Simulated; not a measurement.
# Sc4Si8Ir4, PBE: a self-consistent calculation at fixed positions

Program: an electronic-structure code (development build), plane waves with its own PAW datasets. The cell is a known structure type with other elements put in, at an estimated volume. It was generated, and needn't be a real material.

## Input

Lengths are in Å, energies in eV and positions fractional. Keys for the starting density, mixing and convergence are left out.

```yaml
crystal:
  lattice:
    - [6.392566, 0.0, 0.0]
    - [0.0, 4.089332, 0.0]
    - [0.0, 0.0, 9.669112]
  atoms:
    - { symbol: Sc, position: [0.2385, 0.25, 0.3181] }
    - { symbol: Sc, position: [0.2615, 0.75, 0.8181] }
    - { symbol: Sc, position: [0.7385, 0.25, 0.1819] }
    - { symbol: Sc, position: [0.7615, 0.75, 0.6819] }
    - { symbol: Si, position: [0.2318, 0.25, 0.0282] }
    - { symbol: Si, position: [0.2682, 0.75, 0.5282] }
    - { symbol: Si, position: [0.7318, 0.25, 0.4718] }
    - { symbol: Si, position: [0.7682, 0.75, 0.9718] }
    - { symbol: Ir, position: [0.5832, 0.25, 0.9008] }
    - { symbol: Ir, position: [0.9168, 0.75, 0.4008] }
    - { symbol: Ir, position: [0.0832, 0.25, 0.5992] }
    - { symbol: Ir, position: [0.4168, 0.75, 0.0992] }
    - { symbol: Si, position: [0.9573, 0.25, 0.8413] }
    - { symbol: Si, position: [0.5427, 0.75, 0.3413] }
    - { symbol: Si, position: [0.4573, 0.25, 0.6587] }
    - { symbol: Si, position: [0.0427, 0.75, 0.1587] }
kpoints:
  mp_grid: { grid: [3, 5, 2], shift: [0.0, 0.5, 0.5] }
magnetization:
  spin_polarized: false
scf:
  occupations: { method: fermi_dirac }
  lower_state_search: "off"
hamiltonian:
  pseudopotentials: { kind: paw }
  xc: pbe
basis:
  ecutwfc: 420
```

## Result

- Free energy: -61385.0930 eV per cell, -3836.5683 eV per atom (its zero depends on the PAW datasets)
- Energy extrapolated to zero smearing: -61385.0347 eV per cell
- Valence electrons: 144
- k-points at the start of the run: 6
- Spin: not polarised

Electrons near each atom are the smooth valence density's integral over a sphere (radii in Å: Sc 1.40, Si 1.40, Ir 1.40). The spheres may overlap, only waves up to 11 Å⁻¹ are summed, and the values aren't ionic charges.

| Atom | Electrons |
|---|---|
| Sc 1 | 9.66 |
| Sc 2 | 9.66 |
| Sc 3 | 9.66 |
| Sc 4 | 9.66 |
| Si 5 | 3.69 |
| Si 6 | 3.69 |
| Si 7 | 3.69 |
| Si 8 | 3.69 |
| Ir 9 | 16.22 |
| Ir 10 | 16.22 |
| Ir 11 | 16.22 |
| Ir 12 | 16.22 |
| Si 13 | 3.63 |
| Si 14 | 3.63 |
| Si 15 | 3.63 |
| Si 16 | 3.63 |

Long-wave Fourier components of the smooth valence density, as its integral over the cell times exp(-iG·r), in electrons:

| h k l | d, Å | Re | Im |
|---|---|---|---|
| 1 0 1 | 5.332 | -34.3 | 0.00 |
| 1 0 -1 | 5.332 | -34.3 | 0.00 |
| 0 0 2 | 4.835 | -0.03 | 0.00 |
| 1 0 2 | 3.856 | -4.41 | 0.00 |
| 1 0 -2 | 3.856 | 4.41 | 0.00 |
| 0 1 1 | 3.766 | 5.46 | 0.00 |
| 0 1 -1 | 3.766 | -5.46 | 0.00 |
| 1 1 1 | 3.245 | 24.2 | 0.00 |
| 1 1 -1 | 3.245 | 24.2 | 0.00 |
| 1 -1 1 | 3.245 | -24.2 | 0.00 |
| 1 -1 -1 | 3.245 | -24.2 | 0.00 |
| 2 0 0 | 3.196 | -5.71 | 0.00 |
| 2 0 1 | 3.035 | 15.0 | 0.00 |
| 2 0 -1 | 3.035 | -15.0 | 0.00 |

This state isn't known to be the ground state.
